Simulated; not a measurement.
# Ho2P2, PBE: a self-consistent calculation at fixed positions

Program: an electronic-structure code (development build), plane waves with its own PAW datasets. The cell is strained, with displaced atoms. It was generated, and needn't be a real material.

## Input

Lengths are in Å, energies in eV and positions fractional. Keys for the starting density, mixing and convergence are left out.

```yaml
crystal:
  lattice:
    - [-2.840893, 0.010682, 2.797363]
    - [2.953499, -0.00445, 2.909969]
    - [-0.015132, 5.531746, 0.006231]
  atoms:
    - { symbol: Ho, position: [0.040812, 0.995113, 0.003803] }
    - { symbol: Ho, position: [0.4774, 0.538938, 0.56639] }
    - { symbol: P, position: [0.988872, 0.986125, 0.47722] }
    - { symbol: P, position: [0.541279, 0.566767, 0.023003] }
kpoints:
  mp_grid: { grid: [5, 4, 3], shift: [0.5, 0.5, 0.0] }
magnetization:
  spin_polarized: false
scf:
  occupations: { method: fermi_dirac }
  lower_state_search: "off"
hamiltonian:
  pseudopotentials: { kind: paw }
  xc: pbe
basis:
  ecutwfc: 420
```

## Result

- Free energy: -24149.9459 eV per cell, -6037.4865 eV per atom (its zero depends on the PAW datasets)
- Energy extrapolated to zero smearing: -24149.2969 eV per cell
- Valence electrons: 52
- k-points at the start of the run: 30
- Spin: not polarised

Electrons near each atom are the smooth valence density's integral over a sphere (radii in Å: Ho 1.40, P 1.39). The spheres may overlap, only waves up to 11 Å⁻¹ are summed, and the values aren't ionic charges.

| Atom | Electrons |
|---|---|
| Ho 1 | 19.00 |
| Ho 2 | 18.98 |
| P 3 | 4.54 |
| P 4 | 4.63 |

Long-wave Fourier components of the smooth valence density, as its integral over the cell times exp(-iG·r), in electrons:

| h k l | d, Å | Re | Im |
|---|---|---|---|
| 0 0 1 | 5.532 | 1.54 | 5.76 |
| 0 1 0 | 4.146 | 0.74 | 6.02 |
| 1 0 0 | 3.986 | -0.28 | -5.33 |
| 0 1 -1 | 3.321 | 24.3 | 4.06 |
| 0 1 1 | 3.314 | 21.7 | -8.11 |
| 1 0 1 | 3.242 | 23.3 | -7.46 |
| 1 0 -1 | 3.226 | 21.6 | 4.71 |
| 1 -1 0 | 2.896 | 28.3 | 1.49 |
| 1 1 0 | 2.852 | 28.6 | -5.04 |
| 0 0 2 | 2.766 | 24.2 | -9.99 |
| 1 -1 1 | 2.571 | -0.55 | -3.36 |
| 1 -1 -1 | 2.560 | 3.25 | -11.3 |
| 1 1 1 | 2.537 | 0.92 | 1.84 |
| 1 1 -1 | 2.533 | 0.18 | -6.72 |

This state isn't known to be the ground state.
